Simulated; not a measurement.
# Pb3TbSrS, a composed functional: a self-consistent calculation at fixed positions

Program: an electronic-structure code (development build), plane waves with its own PAW datasets. The cell is a stack of two films. It was generated, and needn't be a real material.

## Input

Lengths are in Å, energies in eV and positions fractional. Keys for the starting density, mixing and convergence are left out.

```yaml
crystal:
  lattice:
    - [4.570467, 0.001671, 0.011152]
    - [0.001671, 4.519757, 0.019869]
    - [0.020539, 0.036591, 8.371015]
  atoms:
    - { symbol: Pb, position: [0.577944, 0.857306, 0.501906] }
    - { symbol: Pb, position: [0.105847, 0.29985, 0.540991] }
    - { symbol: Pb, position: [0.023265, 0.833127, 0.142739] }
    - { symbol: Tb, position: [0.521115, 0.267848, 0.139925] }
    - { symbol: Sr, position: [0.961516, 0.310641, 0.878224] }
    - { symbol: S, position: [0.467151, 0.798018, 0.791265] }
kpoints:
  mp_grid: { grid: [4, 4, 2], shift: [0.0, 0.5, 0.5] }
magnetization:
  spin_polarized: false
scf:
  occupations: { method: fermi_dirac }
  lower_state_search: "off"
hamiltonian:
  pseudopotentials: { kind: paw }
  xc: { exchange: b88, correlation: pbe }
basis:
  ecutwfc: 420
```

## Result

- Free energy: -50282.8769 eV per cell, -8380.4795 eV per atom (its zero depends on the PAW datasets)
- Energy extrapolated to zero smearing: -50282.4310 eV per cell
- Valence electrons: 77
- k-points at the start of the run: 16
- Spin: not polarised

Electrons near each atom are the smooth valence density's integral over a sphere (radii in Å: Pb 1.40, Tb 1.40, Sr 1.40, S 1.32). The spheres may overlap, only waves up to 11 Å⁻¹ are summed, and the values aren't ionic charges.

| Atom | Electrons |
|---|---|
| Pb 1 | 12.10 |
| Pb 2 | 12.07 |
| Pb 3 | 12.20 |
| Tb 4 | 16.93 |
| Sr 5 | 8.18 |
| S 6 | 5.27 |

Long-wave Fourier components of the smooth valence density, as its integral over the cell times exp(-iG·r), in electrons:

| h k l | d, Å | Re | Im |
|---|---|---|---|
| 0 0 1 | 8.371 | 1.83 | -8.81 |
| 1 0 0 | 4.570 | -2.94 | -0.34 |
| 0 1 0 | 4.520 | 5.56 | -9.57 |
| 0 0 2 | 4.185 | 10.3 | -20.6 |
| 1 0 1 | 4.020 | 3.16 | 7.92 |
| 1 0 -1 | 4.003 | 0.12 | -3.11 |
| 0 1 1 | 3.992 | -3.96 | -9.14 |
| 0 1 -1 | 3.962 | -0.84 | -1.71 |
| 1 1 0 | 3.215 | -7.06 | 2.51 |
| 1 -1 0 | 3.212 | -0.41 | 2.45 |
| 1 0 2 | 3.094 | -1.15 | 4.58 |
| 0 1 2 | 3.084 | -4.25 | -4.82 |
| 1 0 -2 | 3.079 | 4.12 | -4.40 |
| 0 1 -2 | 3.058 | 6.94 | 0.64 |

This state isn't known to be the ground state.
